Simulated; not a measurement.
# Yb4Zn4Sn4, PBE: a self-consistent calculation at fixed positions

Program: an electronic-structure code (development build), plane waves with its own PAW datasets. The cell is strained, with displaced atoms. It was generated, and needn't be a real material.

## Input

Lengths are in Å, energies in eV and positions fractional. Keys for the starting density, mixing and convergence are left out.

```yaml
crystal:
  lattice:
    - [7.04279, 4.094268, 0.120987]
    - [-2.275798, 3.969909, 0.04483]
    - [2.44473, 4.150684, 7.352553]
  atoms:
    - { symbol: Yb, position: [0.387101, 0.340016, 0.235966] }
    - { symbol: Yb, position: [0.873072, 0.908172, 0.238917] }
    - { symbol: Yb, position: [0.121055, 0.142516, 0.771539] }
    - { symbol: Yb, position: [0.625508, 0.647846, 0.753003] }
    - { symbol: Zn, position: [0.164162, 0.421125, 0.039177] }
    - { symbol: Zn, position: [0.601563, 0.981991, 0.054953] }
    - { symbol: Zn, position: [0.035442, 0.744824, 0.551591] }
    - { symbol: Zn, position: [0.499545, 0.190784, 0.574203] }
    - { symbol: Sn, position: [0.44312, 0.691351, 0.4744] }
    - { symbol: Sn, position: [0.924811, 0.273668, 0.461898] }
    - { symbol: Sn, position: [0.310753, 0.957592, 0.976772] }
    - { symbol: Sn, position: [0.829819, 0.552416, 0.946522] }
kpoints:
  mp_grid: { grid: [3, 4, 3], shift: [0.5, 0.0, 0.0] }
magnetization:
  spin_polarized: false
scf:
  occupations: { method: fermi_dirac }
  lower_state_search: "off"
hamiltonian:
  pseudopotentials: { kind: paw }
  xc: pbe
basis:
  ecutwfc: 420
```

## Result

- Free energy: -92556.8881 eV per cell, -7713.0740 eV per atom (its zero depends on the PAW datasets)
- Energy extrapolated to zero smearing: -92556.7329 eV per cell
- Valence electrons: 200
- k-points at the start of the run: 19
- Spin: not polarised

Electrons near each atom are the smooth valence density's integral over a sphere (radii in Å: Yb 1.40, Zn 1.40, Sn 1.40). The spheres may overlap, only waves up to 11 Å⁻¹ are summed, and the values aren't ionic charges.

| Atom | Electrons |
|---|---|
| Yb 1 | 22.11 |
| Yb 2 | 22.07 |
| Yb 3 | 22.18 |
| Yb 4 | 22.11 |
| Zn 5 | 11.43 |
| Zn 6 | 11.31 |
| Zn 7 | 11.26 |
| Zn 8 | 11.47 |
| Sn 9 | 12.45 |
| Sn 10 | 12.37 |
| Sn 11 | 12.53 |
| Sn 12 | 12.41 |

Long-wave Fourier components of the smooth valence density, as its integral over the cell times exp(-iG·r), in electrons:

| h k l | d, Å | Re | Im |
|---|---|---|---|
| 0 0 1 | 7.266 | 7.34 | 3.00 |
| 1 0 1 | 7.197 | 0.35 | -2.71 |
| 1 0 0 | 7.014 | -3.60 | -2.86 |
| 0 1 1 | 4.389 | -3.13 | -6.82 |
| 0 1 0 | 4.340 | 5.67 | -2.78 |
| 1 0 2 | 4.220 | -2.24 | 3.71 |
| 1 0 -1 | 4.109 | -0.41 | -6.06 |
| 2 0 1 | 4.072 | 26.7 | -12.5 |
| 1 1 1 | 3.998 | 37.9 | -13.3 |
| 1 -1 0 | 3.979 | 47.0 | 2.03 |
| 0 0 2 | 3.633 | -9.30 | -7.55 |
| 2 0 2 | 3.599 | -4.44 | -4.71 |
| 1 1 2 | 3.551 | 33.1 | 0.40 |
| 2 0 0 | 3.507 | 19.6 | 6.94 |

This state isn't known to be the ground state.
